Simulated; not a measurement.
# Ni2NbGa, r2SCAN: a self-consistent calculation at fixed positions

Program: an electronic-structure code (development build), plane waves with its own PAW datasets. The cell is a known structure type with other elements put in, then strained and with its atoms displaced. It was generated, and needn't be a real material.

## Input

Lengths are in Å, energies in eV and positions fractional. Keys for the starting density, mixing and convergence are left out.

```yaml
crystal:
  lattice:
    - [-0.004754, 2.890325, 3.004086]
    - [2.925083, 0.03873, 2.960602]
    - [2.928284, 2.850043, 0.035528]
  atoms:
    - { symbol: Ni, position: [0.33406, 0.182799, 0.206403] }
    - { symbol: Ni, position: [0.705524, 0.773599, 0.789464] }
    - { symbol: Nb, position: [0.522139, 0.446575, 0.496761] }
    - { symbol: Ga, position: [0.964925, 0.053138, 0.048454] }
kpoints:
  mp_grid: { grid: [5, 5, 5], shift: [0.0, 0.0, 0.5] }
magnetization:
  spin_polarized: false
scf:
  occupations: { method: fermi_dirac, width: 0.0656 }
  lower_state_search: "off"
hamiltonian:
  pseudopotentials: { kind: paw }
  xc: r2scan
basis:
  ecutwfc: 500
```

## Result

- Free energy: -20044.3438 eV per cell, -5011.0860 eV per atom (its zero depends on the PAW datasets)
- Energy extrapolated to zero smearing: -20044.3316 eV per cell
- Valence electrons: 62
- k-points at the start of the run: 63
- Spin: not polarised

Electrons near each atom are the smooth valence density's integral over a sphere (radii in Å: Ni 1.38, Nb 1.40, Ga 1.40). The spheres may overlap, only waves up to 11 Å⁻¹ are summed, and the values aren't ionic charges.

| Atom | Electrons |
|---|---|
| Ni 1 | 18.39 |
| Ni 2 | 18.39 |
| Nb 3 | 11.76 |
| Ga 4 | 12.80 |

Long-wave Fourier components of the smooth valence density, as the integral over the cell of the density times exp(-iG·r), in electrons:

| h k l | d, Å | Re | Im |
|---|---|---|---|
| 1 0 0 | 3.398 | -9.45 | 4.63 |
| 1 1 1 | 3.391 | -2.74 | -5.73 |
| 0 0 1 | 3.336 | 9.05 | -2.97 |
| 0 1 0 | 3.331 | 9.98 | -4.57 |
| 1 1 0 | 2.964 | -11.4 | -0.03 |
| 0 1 1 | 2.929 | -9.45 | -6.51 |
| 1 0 1 | 2.850 | -11.1 | 1.44 |
| 1 0 -1 | 2.086 | 27.0 | 0.61 |
| 2 1 1 | 2.083 | 31.9 | -3.16 |
| 1 2 1 | 2.080 | 27.9 | 0.37 |
| 1 -1 0 | 2.043 | 25.2 | -2.29 |
| 1 1 2 | 2.042 | 28.5 | -2.99 |
| 0 1 -1 | 2.027 | 31.5 | 3.55 |
| 2 1 0 | 1.794 | 12.7 | -0.56 |

This state isn't known to be the ground state. Spin polarisation was switched off, and a magnetic state may lie much lower.
